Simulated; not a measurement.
# Au4EuPt, PBE: a self-consistent calculation at fixed positions

Program: an electronic-structure code (development build), plane waves with its own PAW datasets. The cell is a crystal's, with a point defect. It was generated, and needn't be a real material.

## Input

Lengths are in Å, energies in eV and positions fractional. Keys for the starting density, mixing and convergence are left out.

```yaml
crystal:
  lattice:
    - [5.563537, 0.07569, -0.044116]
    - [-2.716219, 4.711498, 0.040939]
    - [-0.036197, 0.017888, 4.549307]
  atoms:
    - { symbol: Au, position: [0.293786, 0.627119, 0.03255] }
    - { symbol: Au, position: [0.62626, 0.340854, 0.987007] }
    - { symbol: Eu, position: [0.964556, 0.949973, 0.986235] }
    - { symbol: Pt, position: [0.472638, 0.974792, 0.529505] }
    - { symbol: Au, position: [0.507749, 0.50989, 0.528535] }
    - { symbol: Au, position: [0.987361, 0.53285, 0.502916] }
kpoints:
  mp_grid: { grid: [4, 4, 4], shift: [0.5, 0.5, 0.5] }
magnetization:
  spin_polarized: false
scf:
  occupations: { method: methfessel_paxton, width: 0.0376 }
  lower_state_search: "off"
hamiltonian:
  pseudopotentials: { kind: paw }
  xc: pbe
basis:
  ecutwfc: 420
```

## Result

- Free energy: -73881.5176 eV per cell, -12313.5863 eV per atom (its zero depends on the PAW datasets)
- Energy extrapolated to zero smearing: -73881.5170 eV per cell
- Valence electrons: 111
- k-points at the start of the run: 32
- Spin: not polarised

Electrons near each atom are the smooth valence density's integral over a sphere (radii in Å: Au 1.40, Eu 1.40, Pt 1.40). The spheres may overlap, only waves up to 11 Å⁻¹ are summed, and the values aren't ionic charges.

| Atom | Electrons |
|---|---|
| Au 1 | 17.97 |
| Au 2 | 18.01 |
| Eu 3 | 14.69 |
| Pt 4 | 17.00 |
| Au 5 | 18.11 |
| Au 6 | 18.01 |

Long-wave Fourier components of the smooth valence density, as its integral over the cell times exp(-iG·r), in electrons:

| h k l | d, Å | Re | Im |
|---|---|---|---|
| 1 0 0 | 4.857 | -16.9 | -1.50 |
| 0 1 0 | 4.748 | -23.0 | 8.56 |
| 1 -1 0 | 4.742 | -12.2 | -7.27 |
| 0 0 1 | 4.549 | -1.48 | 4.89 |
| 1 0 -1 | 3.337 | 12.4 | 3.07 |
| 1 -1 -1 | 3.312 | 9.28 | -0.80 |
| 1 0 1 | 3.304 | 5.99 | -3.60 |
| 0 1 1 | 3.298 | 9.59 | -1.94 |
| 0 1 -1 | 3.271 | 5.78 | -5.45 |
| 1 -1 1 | 3.254 | 15.8 | 2.82 |
| 1 1 0 | 2.784 | 18.3 | 8.91 |
| 2 -1 0 | 2.781 | 17.4 | 7.91 |
| 1 -2 0 | 2.719 | 17.3 | 3.21 |
| 2 0 0 | 2.429 | 25.4 | 2.32 |

This state isn't known to be the ground state.
